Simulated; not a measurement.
# CI3, r2SCAN: a self-consistent calculation at fixed positions

Program: an electronic-structure code (development build), plane waves with its own PAW datasets. The system is an isolated atom, molecule or cluster in a periodic box.

## Input

Lengths are in Å, energies in eV and positions fractional. Keys for the starting density, mixing and convergence are left out.

```yaml
crystal:
  lattice:
    - [10.430577, 0.0, 0.0]
    - [0.0, 9.148265, 0.0]
    - [0.0, 0.0, 10.386261]
  atoms:
    - { symbol: C, position: [0.528619025, 0.56955259, 0.553234281], spin: 1.0 }
    - { symbol: I, position: [0.518128297, 0.513225411, 0.350283097] }
    - { symbol: I, position: [0.344082261, 0.557701354, 0.63464068] }
    - { symbol: I, position: [0.655917739, 0.43044741, 0.649716903] }
kpoints:
  mp_grid: { grid: [1, 1, 1], shift: [0.0, 0.0, 0.0] }
magnetization:
  spin_polarized: true
scf:
  occupations: { method: gaussian, width: 0.1827 }
hamiltonian:
  pseudopotentials: { kind: paw }
  xc: r2scan
basis:
  ecutwfc: 500
```

## Result

- Free energy: -22831.9892 eV per cell, -5707.9973 eV per atom (its zero depends on the PAW datasets)
- Energy extrapolated to zero smearing: -22831.9892 eV per cell
- Valence electrons: 55
- k-points at the start of the run: 1
- Spin: collinear
- Total spin moment of the cell: about 1.0 μB

Electrons near each atom are the smooth valence density's integral over a sphere (radii in Å: C 1.06, I 1.40). The spheres may overlap, only waves up to 11 Å⁻¹ are summed, and the values aren't ionic charges. The spin moments are the program's own, from other spheres that don't overlap.

| Atom | Electrons | Spin moment, μB |
|---|---|---|
| C 1 | 3.58 | 0.46 |
| I 2 | 15.09 | 0.04 |
| I 3 | 15.13 | 0.03 |
| I 4 | 15.14 | 0.03 |

Long-wave Fourier components of the smooth valence density, as its integral over the cell times exp(-iG·r), in electrons:

| h k l | d, Å | Re | Im |
|---|---|---|---|
| 1 0 0 | 10.431 | -37.8 | 2.50 |
| 0 0 1 | 10.386 | -33.3 | 13.2 |
| 0 1 0 | 9.148 | -48.5 | 1.87 |
| 1 0 1 | 7.360 | 23.5 | -2.92 |
| 1 0 -1 | 7.360 | 22.6 | 1.52 |
| 1 1 0 | 6.878 | 43.0 | -4.11 |
| 1 -1 0 | 6.878 | 24.3 | 0.19 |
| 0 1 1 | 6.865 | 31.0 | -12.4 |
| 0 1 -1 | 6.865 | 27.7 | 8.57 |
| 1 1 1 | 5.734 | -27.8 | 10.6 |
| 1 1 -1 | 5.734 | -24.1 | -5.90 |
| 1 -1 1 | 5.734 | -14.6 | -7.65 |
| 1 -1 -1 | 5.734 | -15.4 | 4.78 |
| 2 0 0 | 5.215 | 5.99 | -4.22 |

This state isn't known to be the ground state.
